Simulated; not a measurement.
# Cr2F7AsSr2, PBE: a self-consistent calculation at fixed positions

Program: an electronic-structure code (development build), plane waves with its own PAW datasets. The cell is a crystal's, with a point defect. It was generated, and needn't be a real material.

## Input

Lengths are in Å, energies in eV and positions fractional. Keys for the starting density, mixing and convergence are left out.

```yaml
crystal:
  lattice:
    - [0.02631, 5.714271, -0.027125]
    - [5.65722, 0.02631, 0.034614]
    - [2.80845, 2.896397, -5.584541]
  atoms:
    - { symbol: Cr, position: [0.036451, 0.99256, 0.991327] }
    - { symbol: Cr, position: [0.483401, 0.505098, 0.013922] }
    - { symbol: F, position: [0.421769, 0.464372, 0.75323] }
    - { symbol: As, position: [0.563045, 0.212968, 0.241733] }
    - { symbol: F, position: [0.797272, 0.795707, 0.746347] }
    - { symbol: F, position: [0.216232, 0.567079, 0.241372] }
    - { symbol: F, position: [0.909511, 0.301951, 0.760472] }
    - { symbol: F, position: [0.061145, 0.057558, 0.240084] }
    - { symbol: F, position: [0.309331, 0.932543, 0.779153] }
    - { symbol: F, position: [0.685331, 0.69711, 0.265534] }
    - { symbol: Sr, position: [0.736944, 0.27863, 0.492112] }
    - { symbol: Sr, position: [0.2334, 0.768694, 0.493571] }
kpoints:
  mp_grid: { grid: [4, 4, 3], shift: [0.5, 0.5, 0.5] }
magnetization:
  spin_polarized: false
scf:
  occupations: { method: fermi_dirac }
  lower_state_search: "off"
hamiltonian:
  pseudopotentials: { kind: paw }
  xc: pbe
basis:
  ecutwfc: 420
```

## Result

- Free energy: -24362.2941 eV per cell, -2030.1912 eV per atom (its zero depends on the PAW datasets)
- Energy extrapolated to zero smearing: -24362.0423 eV per cell
- Valence electrons: 112
- k-points at the start of the run: 24
- Spin: not polarised

Electrons near each atom are the smooth valence density's integral over a sphere (radii in Å: Cr 1.40, F 0.96, As 1.40, Sr 1.40). The spheres may overlap, only waves up to 11 Å⁻¹ are summed, and the values aren't ionic charges.

| Atom | Electrons |
|---|---|
| Cr 1 | 13.57 |
| Cr 2 | 14.11 |
| F 3 | 6.70 |
| As 4 | 14.83 |
| F 5 | 6.71 |
| F 6 | 6.76 |
| F 7 | 6.68 |
| F 8 | 6.72 |
| F 9 | 6.77 |
| F 10 | 6.70 |
| Sr 11 | 8.20 |
| Sr 12 | 8.17 |

Long-wave Fourier components of the smooth valence density, as its integral over the cell times exp(-iG·r), in electrons:

| h k l | d, Å | Re | Im |
|---|---|---|---|
| 0 0 1 | 5.588 | 11.5 | -7.86 |
| 1 0 1 | 5.107 | 1.03 | 2.47 |
| 0 1 0 | 5.072 | -0.17 | -3.94 |
| 1 0 0 | 5.068 | -8.01 | -0.93 |
| 0 1 1 | 5.022 | -5.82 | -0.70 |
| 1 1 1 | 4.039 | 24.5 | -3.74 |
| 1 -1 0 | 4.001 | 13.8 | -7.70 |
| 1 -1 1 | 3.277 | 22.5 | 1.35 |
| 1 1 0 | 3.276 | 33.8 | 2.50 |
| 1 1 2 | 3.270 | 30.4 | -6.94 |
| 1 -1 -1 | 3.230 | 32.0 | -0.71 |
| 1 0 2 | 3.134 | 6.36 | -3.36 |
| 0 1 -1 | 3.129 | 7.02 | -0.54 |
| 1 0 -1 | 3.107 | -1.43 | -11.1 |

This state isn't known to be the ground state.
